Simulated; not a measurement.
# Re2Ga2Cl8, PBEsol: a self-consistent calculation at fixed positions

Program: an electronic-structure code (development build), plane waves with its own PAW datasets. The cell is a known structure type with other elements put in, at an estimated volume. It was generated, and needn't be a real material.

## Input

Lengths are in Å, energies in eV and positions fractional. Keys for the starting density, mixing and convergence are left out.

```yaml
crystal:
  lattice:
    - [5.447003, 0.0, 0.0]
    - [0.0, 5.447003, 0.0]
    - [0.0, 0.0, 10.266865]
  atoms:
    - { symbol: Re, position: [0.0, 0.0, 0.5] }
    - { symbol: Re, position: [0.0, 0.0, 0.0] }
    - { symbol: Ga, position: [0.0, 0.5, 0.25] }
    - { symbol: Ga, position: [0.5, 0.0, 0.75] }
    - { symbol: Cl, position: [0.2329, 0.26724, 0.37595] }
    - { symbol: Cl, position: [0.26724, 0.7671, 0.62405] }
    - { symbol: Cl, position: [0.7671, 0.73276, 0.37595] }
    - { symbol: Cl, position: [0.73276, 0.2329, 0.62405] }
    - { symbol: Cl, position: [0.2329, 0.73276, 0.12405] }
    - { symbol: Cl, position: [0.26724, 0.2329, 0.87595] }
    - { symbol: Cl, position: [0.7671, 0.26724, 0.12405] }
    - { symbol: Cl, position: [0.73276, 0.7671, 0.87595] }
kpoints:
  mp_grid: { grid: [4, 4, 2], shift: [0.5, 0.5, 0.0] }
magnetization:
  spin_polarized: false
scf:
  occupations: { method: fermi_dirac }
  lower_state_search: "off"
hamiltonian:
  pseudopotentials: { kind: paw }
  xc: pbesol
basis:
  ecutwfc: 420
```

## Result

- Free energy: -37445.3879 eV per cell, -3120.4490 eV per atom (its zero depends on the PAW datasets)
- Energy extrapolated to zero smearing: -37445.1413 eV per cell
- Valence electrons: 112
- k-points at the start of the run: 6
- Spin: not polarised

Electrons near each atom are the smooth valence density's integral over a sphere (radii in Å: Re 1.40, Ga 1.40, Cl 1.28). The spheres may overlap, only waves up to 11 Å⁻¹ are summed, and the values aren't ionic charges.

| Atom | Electrons |
|---|---|
| Re 1 | 13.76 |
| Re 2 | 13.76 |
| Ga 3 | 12.50 |
| Ga 4 | 12.50 |
| Cl 5 | 6.32 |
| Cl 6 | 6.32 |
| Cl 7 | 6.32 |
| Cl 8 | 6.32 |
| Cl 9 | 6.32 |
| Cl 10 | 6.32 |
| Cl 11 | 6.32 |
| Cl 12 | 6.32 |

Long-wave Fourier components of the smooth valence density, as its integral over the cell times exp(-iG·r), in electrons:

| h k l | d, Å | Re | Im |
|---|---|---|---|
| 0 1 0 | 5.447 | 24.5 | 0.00 |
| 1 0 0 | 5.447 | 24.5 | 0.00 |
| 0 0 2 | 5.133 | 2.25 | 0.00 |
| 0 1 1 | 4.812 | 0.00 | 24.9 |
| 0 1 -1 | 4.812 | 0.00 | -24.9 |
| 1 0 1 | 4.812 | 0.00 | -24.9 |
| 1 0 -1 | 4.812 | 0.00 | 24.9 |
| 1 1 0 | 3.852 | -0.17 | 0.00 |
| 1 -1 0 | 3.852 | -0.17 | 0.00 |
| 0 1 2 | 3.736 | 19.9 | 0.00 |
| 0 1 -2 | 3.736 | 19.9 | 0.00 |
| 1 0 2 | 3.736 | 19.9 | 0.00 |
| 1 0 -2 | 3.736 | 19.9 | 0.00 |
| 1 1 2 | 3.081 | 35.2 | -28.4 |

This state isn't known to be the ground state.
